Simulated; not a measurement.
# Bi2O9PbCd2, PBE: a self-consistent calculation at fixed positions

Program: an electronic-structure code (development build), plane waves with its own PAW datasets. The cell is a known structure type with other elements put in, then strained and with its atoms displaced. It was generated, and needn't be a real material.

## Input

Lengths are in Å, energies in eV and positions fractional. Keys for the starting density, mixing and convergence are left out.

```yaml
crystal:
  lattice:
    - [-2.817328, 2.823735, 0.001492]
    - [2.817422, 0.007013, 13.090935]
    - [2.816617, 2.823026, 0.001685]
  atoms:
    - { symbol: Bi, position: [0.198949, 0.394927, 0.831083] }
    - { symbol: Bi, position: [0.811274, 0.593116, 0.184631] }
    - { symbol: O, position: [0.305157, 0.502959, 0.256222] }
    - { symbol: O, position: [0.53185, 0.995208, 0.515811] }
    - { symbol: Pb, position: [0.002249, 0.005482, 0.991234] }
    - { symbol: O, position: [0.067693, 0.169558, 0.429359] }
    - { symbol: O, position: [0.43116, 0.821846, 0.080459] }
    - { symbol: Cd, position: [0.419178, 0.834065, 0.570932] }
    - { symbol: Cd, position: [0.570521, 0.179209, 0.414846] }
    - { symbol: O, position: [0.291863, 0.63955, 0.651144] }
    - { symbol: O, position: [0.679162, 0.350975, 0.347436] }
    - { symbol: O, position: [0.904134, 0.829613, 0.581001] }
    - { symbol: O, position: [0.575511, 0.171385, 0.915473] }
    - { symbol: O, position: [0.756717, 0.490049, 0.760872] }
kpoints:
  mp_grid: { grid: [5, 2, 5], shift: [0.5, 0.5, 0.5] }
magnetization:
  spin_polarized: false
scf:
  occupations: { method: fermi_dirac }
  lower_state_search: "off"
hamiltonian:
  pseudopotentials: { kind: paw }
  xc: pbe
basis:
  ecutwfc: 420
```

## Result

- Free energy: -58296.5695 eV per cell, -4164.0407 eV per atom (its zero depends on the PAW datasets)
- Energy extrapolated to zero smearing: -58296.3344 eV per cell
- Valence electrons: 138
- k-points at the start of the run: 25
- Spin: not polarised

Electrons near each atom are the smooth valence density's integral over a sphere (radii in Å: Bi 1.40, O 0.95, Pb 1.40, Cd 1.40). The spheres may overlap, only waves up to 11 Å⁻¹ are summed, and the values aren't ionic charges.

| Atom | Electrons |
|---|---|
| Bi 1 | 12.45 |
| Bi 2 | 12.51 |
| O 3 | 5.58 |
| O 4 | 5.48 |
| Pb 5 | 11.68 |
| O 6 | 5.56 |
| O 7 | 5.53 |
| Cd 8 | 19.36 |
| Cd 9 | 19.32 |
| O 10 | 5.33 |
| O 11 | 5.39 |
| O 12 | 5.54 |
| O 13 | 5.56 |
| O 14 | 5.57 |

Long-wave Fourier components of the smooth valence density, as its integral over the cell times exp(-iG·r), in electrons:

| h k l | d, Å | Re | Im |
|---|---|---|---|
| 0 1 0 | 13.091 | 6.21 | -2.26 |
| 0 2 0 | 6.545 | 1.09 | 1.83 |
| 0 3 0 | 4.364 | -32.3 | 3.54 |
| 1 0 0 | 3.944 | -21.7 | 0.75 |
| 1 -1 0 | 3.943 | -19.4 | -0.42 |
| 0 1 1 | 3.943 | -20.8 | 0.88 |
| 0 0 1 | 3.942 | -20.2 | -0.28 |
| 1 1 0 | 3.629 | -0.89 | 1.16 |
| 0 2 1 | 3.628 | 2.22 | 0.13 |
| 1 -2 0 | 3.627 | 3.53 | 4.04 |
| 0 1 -1 | 3.626 | -3.79 | -2.63 |
| 0 4 0 | 3.273 | -16.8 | -1.29 |
| 1 2 0 | 3.174 | 34.3 | -1.98 |
| 0 3 1 | 3.174 | 37.9 | -2.99 |

This state isn't known to be the ground state.
